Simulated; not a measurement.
# Ag8In16, r2SCAN: a self-consistent calculation at fixed positions

Program: an electronic-structure code (development build), plane waves with its own PAW datasets. The cell is disordered. It was generated, and needn't be a real material.

## Input

Lengths are in Å, energies in eV and positions fractional. Keys for the starting density, mixing and convergence are left out.

```yaml
crystal:
  lattice:
    - [9.47883, 0.969398, 1.020874]
    - [1.239405, 8.281772, 0.307844]
    - [-0.081754, 0.63309, 7.846807]
  atoms:
    - { symbol: Ag, position: [0.619515, 0.987863, 0.45773] }
    - { symbol: Ag, position: [0.036161, 0.586838, 0.163625] }
    - { symbol: Ag, position: [0.57992, 0.695689, 0.225809] }
    - { symbol: Ag, position: [0.33345, 0.397574, 0.144971] }
    - { symbol: Ag, position: [0.814773, 0.921823, 0.115691] }
    - { symbol: Ag, position: [0.618839, 0.327165, 0.282637] }
    - { symbol: Ag, position: [0.308932, 0.595028, 0.540348] }
    - { symbol: Ag, position: [0.88339, 0.710133, 0.47565] }
    - { symbol: In, position: [0.118276, 0.803838, 0.863501] }
    - { symbol: In, position: [0.901976, 0.622296, 0.840846] }
    - { symbol: In, position: [0.265858, 0.766183, 0.180473] }
    - { symbol: In, position: [0.057307, 0.160628, 0.798829] }
    - { symbol: In, position: [0.88829, 0.337037, 0.079928] }
    - { symbol: In, position: [0.176285, 0.135085, 0.140934] }
    - { symbol: In, position: [0.491552, 0.056242, 0.132411] }
    - { symbol: In, position: [0.866716, 0.025519, 0.61869] }
    - { symbol: In, position: [0.626582, 0.58405, 0.585686] }
    - { symbol: In, position: [0.622097, 0.841244, 0.869041] }
    - { symbol: In, position: [0.308306, 0.30233, 0.790035] }
    - { symbol: In, position: [0.364844, 0.962301, 0.694292] }
    - { symbol: In, position: [0.62084, 0.20297, 0.818448] }
    - { symbol: In, position: [0.420007, 0.625573, 0.873322] }
    - { symbol: In, position: [0.154821, 0.947465, 0.47331] }
    - { symbol: In, position: [0.112888, 0.380119, 0.49494] }
kpoints:
  mp_grid: { grid: [2, 3, 3], shift: [0.0, 0.5, 0.5] }
magnetization:
  spin_polarized: false
scf:
  occupations: { method: fermi_dirac, width: 0.0438 }
  lower_state_search: "off"
hamiltonian:
  pseudopotentials: { kind: paw }
  xc: r2scan
basis:
  ecutwfc: 500
```

## Result

- Free energy: -150615.8487 eV per cell, -6275.6604 eV per atom (its zero depends on the PAW datasets)
- Energy extrapolated to zero smearing: -150615.8137 eV per cell
- Valence electrons: 360
- k-points at the start of the run: 10
- Spin: not polarised

Electrons near each atom are the smooth valence density's integral over a sphere (radii in Å: Ag 1.40, In 1.40). The spheres may overlap, only waves up to 11 Å⁻¹ are summed, and the values aren't ionic charges.

| Atom | Electrons |
|---|---|
| Ag 1 | 17.98 |
| Ag 2 | 18.03 |
| Ag 3 | 17.95 |
| Ag 4 | 18.02 |
| Ag 5 | 17.89 |
| Ag 6 | 17.90 |
| Ag 7 | 17.98 |
| Ag 8 | 17.99 |
| In 9 | 11.53 |
| In 10 | 11.46 |
| In 11 | 11.49 |
| In 12 | 11.55 |
| In 13 | 11.42 |
| In 14 | 11.49 |
| In 15 | 11.48 |
| In 16 | 11.46 |
| In 17 | 11.37 |
| In 18 | 11.55 |
| In 19 | 11.47 |
| In 20 | 11.54 |
| In 21 | 11.42 |
| In 22 | 11.54 |
| In 23 | 11.52 |
| In 24 | 11.36 |

Long-wave Fourier components of the smooth valence density, as its integral over the cell times exp(-iG·r), in electrons:

| h k l | d, Å | Re | Im |
|---|---|---|---|
| 1 0 0 | 9.249 | -13.1 | -5.43 |
| 0 1 0 | 8.079 | -0.50 | 33.1 |
| 0 0 1 | 7.797 | 6.75 | -21.1 |
| 1 1 0 | 6.975 | -17.1 | 31.2 |
| 1 0 1 | 6.206 | 13.4 | 1.84 |
| 0 1 1 | 5.887 | -1.52 | 2.92 |
| 1 0 -1 | 5.744 | -7.87 | -15.4 |
| 1 1 1 | 5.598 | 8.68 | 6.14 |
| 1 -1 0 | 5.466 | 10.7 | 18.2 |
| 0 1 -1 | 5.369 | -2.92 | -33.7 |
| 1 1 -1 | 4.874 | -19.8 | -7.46 |
| 2 0 0 | 4.625 | -2.06 | -16.6 |
| 2 1 0 | 4.510 | -27.7 | -20.3 |
| 1 -1 -1 | 4.510 | 0.62 | -8.96 |

This state isn't known to be the ground state.
